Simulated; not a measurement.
# Na2O4Rh2, r2SCAN: a self-consistent calculation at fixed positions

Program: an electronic-structure code (development build), plane waves with its own PAW datasets. The cell is strained, with displaced atoms. It was generated, and needn't be a real material.

## Input

Lengths are in Å, energies in eV and positions fractional. Keys for the starting density, mixing and convergence are left out.

```yaml
crystal:
  lattice:
    - [4.625252, 2.623627, 0.006842]
    - [-1.561108, 2.657154, -0.004906]
    - [1.551567, 0.870745, 5.167191]
  atoms:
    - { symbol: Na, position: [0.002044, 0.001076, 0.994489] }
    - { symbol: Na, position: [0.496126, 0.481068, 0.004884] }
    - { symbol: O, position: [0.264939, 0.500865, 0.707105] }
    - { symbol: O, position: [0.766697, 0.99635, 0.703378] }
    - { symbol: O, position: [0.231784, 0.007984, 0.298686] }
    - { symbol: O, position: [0.729696, 0.508319, 0.301744] }
    - { symbol: Rh, position: [0.998636, 0.501085, 0.504483] }
    - { symbol: Rh, position: [0.498427, 0.014203, 0.499676] }
kpoints:
  mp_grid: { grid: [4, 6, 4], shift: [0.5, 0.5, 0.5] }
magnetization:
  spin_polarized: false
scf:
  occupations: { method: fermi_dirac }
  lower_state_search: "off"
hamiltonian:
  pseudopotentials: { kind: paw }
  xc: r2scan
basis:
  ecutwfc: 500
```

## Result

- Free energy: -18082.4346 eV per cell, -2260.3043 eV per atom (its zero depends on the PAW datasets)
- Energy extrapolated to zero smearing: -18082.4345 eV per cell
- Valence electrons: 76
- k-points at the start of the run: 48
- Spin: not polarised

Electrons near each atom are the smooth valence density's integral over a sphere (radii in Å: Na 1.40, O 0.95, Rh 1.40). The spheres may overlap, only waves up to 11 Å⁻¹ are summed, and the values aren't ionic charges.

| Atom | Electrons |
|---|---|
| Na 1 | 8.54 |
| Na 2 | 8.54 |
| O 3 | 5.73 |
| O 4 | 5.73 |
| O 5 | 5.73 |
| O 6 | 5.73 |
| Rh 7 | 16.64 |
| Rh 8 | 16.65 |

Long-wave Fourier components of the smooth valence density, as the integral over the cell of the density times exp(-iG·r), in electrons:

| h k l | d, Å | Re | Im |
|---|---|---|---|
| 0 0 1 | 5.165 | -19.1 | 0.52 |
| 1 0 0 | 5.025 | -0.01 | -0.33 |
| 1 0 1 | 4.389 | 0.01 | 0.54 |
| 1 0 -1 | 3.127 | 0.01 | -1.30 |
| 0 1 0 | 3.081 | 0.00 | -1.61 |
| 1 0 2 | 2.680 | 0.03 | 0.12 |
| 0 1 -1 | 2.650 | 0.19 | -0.12 |
| 1 -1 0 | 2.643 | -4.13 | -1.65 |
| 0 1 1 | 2.643 | -0.07 | 0.02 |
| 2 0 1 | 2.621 | -5.05 | 0.07 |
| 1 1 0 | 2.611 | -5.01 | 1.49 |
| 0 0 2 | 2.582 | 17.5 | 0.03 |
| 1 -1 1 | 2.539 | 14.9 | -0.03 |
| 2 0 0 | 2.513 | 15.0 | 0.14 |

This state isn't known to be the ground state.
